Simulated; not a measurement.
# SnMg2, a composed functional: a self-consistent calculation at fixed positions

Program: an electronic-structure code (development build), plane waves with its own PAW datasets. The cell is a known structure type with other elements put in, at an estimated volume. It was generated, and needn't be a real material.

## Input

Lengths are in Å, energies in eV and positions fractional. Keys for the starting density, mixing and convergence are left out.

```yaml
crystal:
  lattice:
    - [0.0, 3.278402, 3.278402]
    - [3.278402, 0.0, 3.278402]
    - [3.278402, 3.278402, 0.0]
  atoms:
    - { symbol: Sn, position: [0.0, 0.0, 0.0] }
    - { symbol: Mg, position: [0.25, 0.25, 0.25] }
    - { symbol: Mg, position: [0.75, 0.75, 0.75] }
kpoints:
  mp_grid: { grid: [3, 3, 3], shift: [0, 0, 0] }
magnetization:
  spin_polarized: false
scf:
  occupations: { method: fermi_dirac, width: 0.1237 }
hamiltonian:
  pseudopotentials: { kind: paw }
  xc: { preset: r2scan0, exx: 0.219 }
basis:
  ecutwfc: 500
```

## Result

The hybrid ran on the mesh above. Its free energy and density were then corrected to a 5×5×5 mesh, by adding the change that an r2SCAN run showed between the two meshes.

- Free energy: -9891.7366 eV per cell, -3297.2455 eV per atom (its zero depends on the PAW datasets)
- Valence electrons: 34
- k-points at the start of the run: 4
- Spin: not polarised

Electrons near each atom are the smooth valence density's integral over a sphere (radii in Å: Sn 1.40, Mg 1.40). The spheres may overlap, only waves up to 11 Å⁻¹ are summed, and the values aren't ionic charges.

| Atom | Electrons |
|---|---|
| Sn 1 | 12.59 |
| Mg 2 | 8.91 |
| Mg 3 | 8.91 |

Long-wave Fourier components of the smooth valence density, as its integral over the cell times exp(-iG·r), in electrons:

| h k l | d, Å | Re | Im |
|---|---|---|---|
| 0 0 1 | 3.786 | 9.86 | 0.00 |
| 0 1 0 | 3.786 | 9.86 | 0.00 |
| 1 0 0 | 3.786 | 9.86 | 0.00 |
| 1 1 1 | 3.786 | 9.86 | 0.00 |
| 0 1 1 | 3.278 | -5.79 | 0.00 |
| 1 0 1 | 3.278 | -5.79 | 0.00 |
| 1 1 0 | 3.278 | -5.79 | 0.00 |
| 0 1 -1 | 2.318 | 18.7 | 0.00 |
| 1 0 -1 | 2.318 | 18.7 | 0.00 |
| 1 1 2 | 2.318 | 18.7 | 0.00 |
| 1 2 1 | 2.318 | 18.7 | 0.00 |
| 1 -1 0 | 2.318 | 18.7 | 0.00 |
| 2 1 1 | 2.318 | 18.7 | 0.00 |
| 0 1 2 | 1.977 | 4.99 | 0.00 |

This state isn't known to be the ground state.
